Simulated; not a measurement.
# B2Os2Nd, r2SCAN: a self-consistent calculation at fixed positions

Program: an electronic-structure code (development build), plane waves with its own PAW datasets. The cell is a known structure type with other elements put in, at an estimated volume. It was generated, and needn't be a real material.

## Input

Lengths are in Å, energies in eV and positions fractional. Keys for the starting density, mixing and convergence are left out.

```yaml
crystal:
  lattice:
    - [0.0, 3.86901, 0.0]
    - [3.86901, 0.0, 0.0]
    - [1.934505, 1.934505, -4.589844]
  atoms:
    - { symbol: B, position: [0.375, 0.375, 0.25] }
    - { symbol: B, position: [0.625, 0.625, 0.75] }
    - { symbol: Os, position: [0.75, 0.25, 0.5] }
    - { symbol: Os, position: [0.25, 0.75, 0.5] }
    - { symbol: Nd, position: [0.0, 0.0, 0.0] }
kpoints:
  mp_grid: { grid: [5, 5, 4], shift: [0.0, 0.0, 0.5] }
magnetization:
  spin_polarized: false
scf:
  occupations: { method: gaussian, width: 0.0324 }
  lower_state_search: standard
hamiltonian:
  pseudopotentials: { kind: paw }
  xc: r2scan
basis:
  ecutwfc: 500
```

## Result

- Free energy: -30452.5454 eV per cell, -6090.5091 eV per atom (its zero depends on the PAW datasets)
- Energy extrapolated to zero smearing: -30452.5412 eV per cell
- Valence electrons: 52
- k-points at the start of the run: 30
- Spin: not polarised

Electrons near each atom are the smooth valence density's integral over a sphere (radii in Å: B 1.15, Os 1.40, Nd 1.40). The spheres may overlap, only waves up to 11 Å⁻¹ are summed, and the values aren't ionic charges.

| Atom | Electrons |
|---|---|
| B 1 | 2.93 |
| B 2 | 2.93 |
| Os 3 | 15.23 |
| Os 4 | 15.23 |
| Nd 5 | 11.69 |

Long-wave Fourier components of the smooth valence density, as its integral over the cell times exp(-iG·r), in electrons:

| h k l | d, Å | Re | Im |
|---|---|---|---|
| 0 0 1 | 4.590 | -15.1 | 0.00 |
| 0 1 0 | 3.565 | 5.51 | 0.00 |
| 0 1 1 | 3.565 | 5.51 | 0.00 |
| 1 0 0 | 3.565 | 5.51 | 0.00 |
| 1 0 1 | 3.565 | 5.51 | 0.00 |
| 1 1 1 | 2.736 | -8.36 | 0.00 |
| 1 -1 0 | 2.736 | -8.35 | 0.00 |
| 0 1 2 | 2.400 | 5.82 | 0.00 |
| 0 1 -1 | 2.400 | 5.82 | 0.00 |
| 1 0 2 | 2.400 | 5.82 | 0.00 |
| 1 0 -1 | 2.400 | 5.82 | 0.00 |
| 1 1 0 | 2.350 | 17.8 | 0.00 |
| 1 1 2 | 2.350 | 17.8 | 0.00 |
| 1 -1 1 | 2.350 | 17.8 | 0.00 |

This state isn't known to be the ground state.
